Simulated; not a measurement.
# OsTi, PBE: a self-consistent calculation at fixed positions

Program: an electronic-structure code (development build), plane waves with its own PAW datasets. The cell matches entry 1523502 of the Crystallography Open Database, at 1.033 times its volume per atom.

## Input

Lengths are in Å, energies in eV and positions fractional. Keys for the starting density, mixing and convergence are left out.

```yaml
crystal:
  lattice:
    - [3.102973, 0.0, 0.0]
    - [0.0, 3.102973, 0.0]
    - [0.0, 0.0, 3.102973]
  atoms:
    - { symbol: Os, position: [0.0, 0.0, 0.0] }
    - { symbol: Ti, position: [0.5, 0.5, 0.5] }
kpoints:
  mp_grid: { grid: [6, 6, 6], shift: [0.0, 0.0, 0.0] }
magnetization:
  spin_polarized: false
scf:
  occupations: { method: fermi_dirac }
  lower_state_search: "off"
hamiltonian:
  pseudopotentials: { kind: paw }
  xc: pbe
basis:
  ecutwfc: 420
```

## Result

- Free energy: -13885.6096 eV per cell, -6942.8048 eV per atom (its zero depends on the PAW datasets)
- Energy extrapolated to zero smearing: -13885.6020 eV per cell
- Valence electrons: 28
- k-points at the start of the run: 20
- Spin: not polarised

Electrons near each atom are the smooth valence density's integral over a sphere (radii in Å: Os 1.40, Ti 1.40). The spheres may overlap, only waves up to 11 Å⁻¹ are summed, and the values aren't ionic charges.

| Atom | Electrons |
|---|---|
| Os 1 | 14.94 |
| Ti 2 | 11.28 |

Long-wave Fourier components of the smooth valence density, as its integral over the cell times exp(-iG·r), in electrons:

| h k l | d, Å | Re | Im |
|---|---|---|---|
| 0 0 1 | 3.103 | 1.90 | 0.00 |
| 0 1 0 | 3.103 | 1.90 | 0.00 |
| 1 0 0 | 3.103 | 1.90 | 0.00 |
| 0 1 1 | 2.194 | 11.3 | 0.00 |
| 0 1 -1 | 2.194 | 11.3 | 0.00 |
| 1 0 1 | 2.194 | 11.3 | 0.00 |
| 1 0 -1 | 2.194 | 11.3 | 0.00 |
| 1 1 0 | 2.194 | 11.3 | 0.00 |
| 1 -1 0 | 2.194 | 11.3 | 0.00 |
| 1 1 1 | 1.792 | -0.06 | 0.00 |
| 1 1 -1 | 1.792 | -0.06 | 0.00 |
| 1 -1 1 | 1.792 | -0.06 | 0.00 |
| 1 -1 -1 | 1.792 | -0.06 | 0.00 |
| 0 0 2 | 1.552 | 5.95 | 0.00 |

This state isn't known to be the ground state.
